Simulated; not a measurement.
# Au4Pb2S4, r2SCAN: a self-consistent calculation at fixed positions

Program: an electronic-structure code (development build), plane waves with its own PAW datasets. The cell is a known structure type with other elements put in, then strained and with its atoms displaced. It was generated, and needn't be a real material.

## Input

Lengths are in Å, energies in eV and positions fractional. Keys for the starting density, mixing and convergence are left out.

```yaml
crystal:
  lattice:
    - [4.170186, -0.00687, 0.018144]
    - [-0.013614, 8.119568, -0.188119]
    - [-1.971805, -0.144512, 6.253893]
  atoms:
    - { symbol: Au, position: [0.61379, 0.151449, 0.389535] }
    - { symbol: Au, position: [0.339434, 0.648131, 0.107511] }
    - { symbol: Au, position: [0.380717, 0.846558, 0.5748] }
    - { symbol: Au, position: [0.601934, 0.345242, 0.899998] }
    - { symbol: Pb, position: [0.009514, 0.014418, 0.005037] }
    - { symbol: Pb, position: [0.985418, 0.501061, 0.495508] }
    - { symbol: S, position: [0.205845, 0.363673, 0.242265] }
    - { symbol: S, position: [0.787148, 0.868401, 0.256917] }
    - { symbol: S, position: [0.786788, 0.614238, 0.774744] }
    - { symbol: S, position: [0.192183, 0.126931, 0.711091] }
kpoints:
  mp_grid: { grid: [5, 3, 3], shift: [0.0, 0.0, 0.5] }
magnetization:
  spin_polarized: false
scf:
  occupations: { method: fermi_dirac }
  lower_state_search: "off"
hamiltonian:
  pseudopotentials: { kind: paw }
  xc: r2scan
basis:
  ecutwfc: 500
```

## Result

- Free energy: -80116.2318 eV per cell, -8011.6232 eV per atom (its zero depends on the PAW datasets)
- Energy extrapolated to zero smearing: -80116.1864 eV per cell
- Valence electrons: 128
- k-points at the start of the run: 23
- Spin: not polarised

Electrons near each atom are the smooth valence density's integral over a sphere (radii in Å: Au 1.40, Pb 1.40, S 1.32). The spheres may overlap, only waves up to 11 Å⁻¹ are summed, and the values aren't ionic charges.

| Atom | Electrons |
|---|---|
| Au 1 | 17.80 |
| Au 2 | 17.75 |
| Au 3 | 17.72 |
| Au 4 | 17.77 |
| Pb 5 | 12.04 |
| Pb 6 | 12.12 |
| S 7 | 5.43 |
| S 8 | 5.35 |
| S 9 | 5.38 |
| S 10 | 5.36 |

Long-wave Fourier components of the smooth valence density, as its integral over the cell times exp(-iG·r), in electrons:

| h k l | d, Å | Re | Im |
|---|---|---|---|
| 0 1 0 | 8.113 | -0.39 | -1.75 |
| 0 0 1 | 6.257 | -1.59 | -4.68 |
| 0 1 -1 | 5.071 | -11.3 | -0.94 |
| 0 1 1 | 4.846 | -8.14 | -3.98 |
| 0 2 0 | 4.056 | -0.74 | -2.41 |
| 1 0 0 | 3.982 | -17.4 | -3.45 |
| 1 0 -1 | 3.929 | 4.53 | -1.24 |
| 1 -1 0 | 3.599 | -22.1 | -1.65 |
| 1 1 -1 | 3.554 | 13.5 | 5.75 |
| 1 1 0 | 3.551 | 20.1 | 2.61 |
| 1 -1 -1 | 3.519 | 13.2 | -4.90 |
| 0 2 -1 | 3.479 | 16.4 | -3.24 |
| 0 2 1 | 3.333 | -15.3 | -1.71 |
| 0 0 2 | 3.129 | 20.5 | 1.29 |

This state isn't known to be the ground state.
